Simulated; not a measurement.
# N3C2Eu2S, a composed functional: a self-consistent calculation at fixed positions

Program: an electronic-structure code (development build), plane waves with its own PAW datasets. The system is an isolated atom, molecule or cluster in a periodic box.

## Input

Lengths are in Å, energies in eV and positions fractional. Keys for the starting density, mixing and convergence are left out.

```yaml
crystal:
  lattice:
    - [14.320976, 0.0, 0.0]
    - [0.0, 14.362755, 0.0]
    - [0.0, 0.0, 11.639189]
  atoms:
    - { symbol: "N", position: [0.622831551, 0.673306404, 0.515103] }
    - { symbol: C, position: [0.588887357, 0.683812222, 0.4440358] }
    - { symbol: "N", position: [0.65278114, 0.316187778, 0.512253837] }
    - { symbol: Eu, position: [0.682889799, 0.500747311, 0.588734237], spin: 7 }
    - { symbol: "N", position: [0.384016562, 0.348312929, 0.609824403] }
    - { symbol: S, position: [0.478878386, 0.495308515, 0.49918785] }
    - { symbol: C, position: [0.421268305, 0.402444946, 0.560746353] }
    - { symbol: Eu, position: [0.317110201, 0.623492934, 0.390175597], spin: 7 }
kpoints:
  mp_grid: { grid: [1, 1, 1], shift: [0.0, 0.0, 0.0] }
magnetization:
  spin_polarized: true
scf:
  occupations: { method: gaussian, width: 0.0275 }
hamiltonian:
  pseudopotentials: { kind: paw }
  xc: { exchange: r2scan, correlation: pbesol }
basis:
  ecutwfc: 500
```

## Result

- Free energy: -20142.1824 eV per cell, -2517.7728 eV per atom (its zero depends on the PAW datasets)
- Energy extrapolated to zero smearing: -20142.1824 eV per cell
- Valence electrons: 63
- k-points at the start of the run: 1
- Spin: collinear
- Total spin moment of the cell: about 13.0 μB

Electrons near each atom are the smooth valence density's integral over a sphere (radii in Å: N 1.02, C 1.06, Eu 1.40, S 1.32). The spheres may overlap, only waves up to 11 Å⁻¹ are summed, and the values aren't ionic charges. The spin moments are the program's own, from other spheres that don't overlap.

| Atom | Electrons | Spin moment, μB |
|---|---|---|
| N 1 | 5.86 | 0.00 |
| C 2 | 5.36 | 0.00 |
| N 3 | 4.26 | -1.91 |
| Eu 4 | 14.73 | 6.92 |
| N 5 | 5.44 | 0.00 |
| S 6 | 5.55 | -0.01 |
| C 7 | 5.03 | 0.00 |
| Eu 8 | 14.68 | 7.10 |

Long-wave Fourier components of the smooth valence density, as its integral over the cell times exp(-iG·r), in electrons:

| h k l | d, Å | Re | Im |
|---|---|---|---|
| 0 1 0 | 14.363 | -45.3 | 8.14 |
| 1 0 0 | 14.321 | -36.4 | 3.81 |
| 0 0 1 | 11.639 | -52.8 | 2.26 |
| 1 1 0 | 10.141 | 30.4 | -6.73 |
| 1 -1 0 | 10.141 | 20.8 | -0.88 |
| 0 1 1 | 9.043 | 49.1 | -9.87 |
| 0 1 -1 | 9.043 | 26.4 | -2.39 |
| 1 0 1 | 9.032 | 18.1 | -7.97 |
| 1 0 -1 | 9.032 | 44.4 | -3.45 |
| 1 1 1 | 7.646 | -19.9 | 1.89 |
| 1 1 -1 | 7.646 | -30.4 | 12.0 |
| 1 -1 1 | 7.646 | -0.99 | 12.1 |
| 1 -1 -1 | 7.646 | -36.4 | -7.97 |
| 0 2 0 | 7.181 | 10.8 | -9.82 |

This state isn't known to be the ground state.
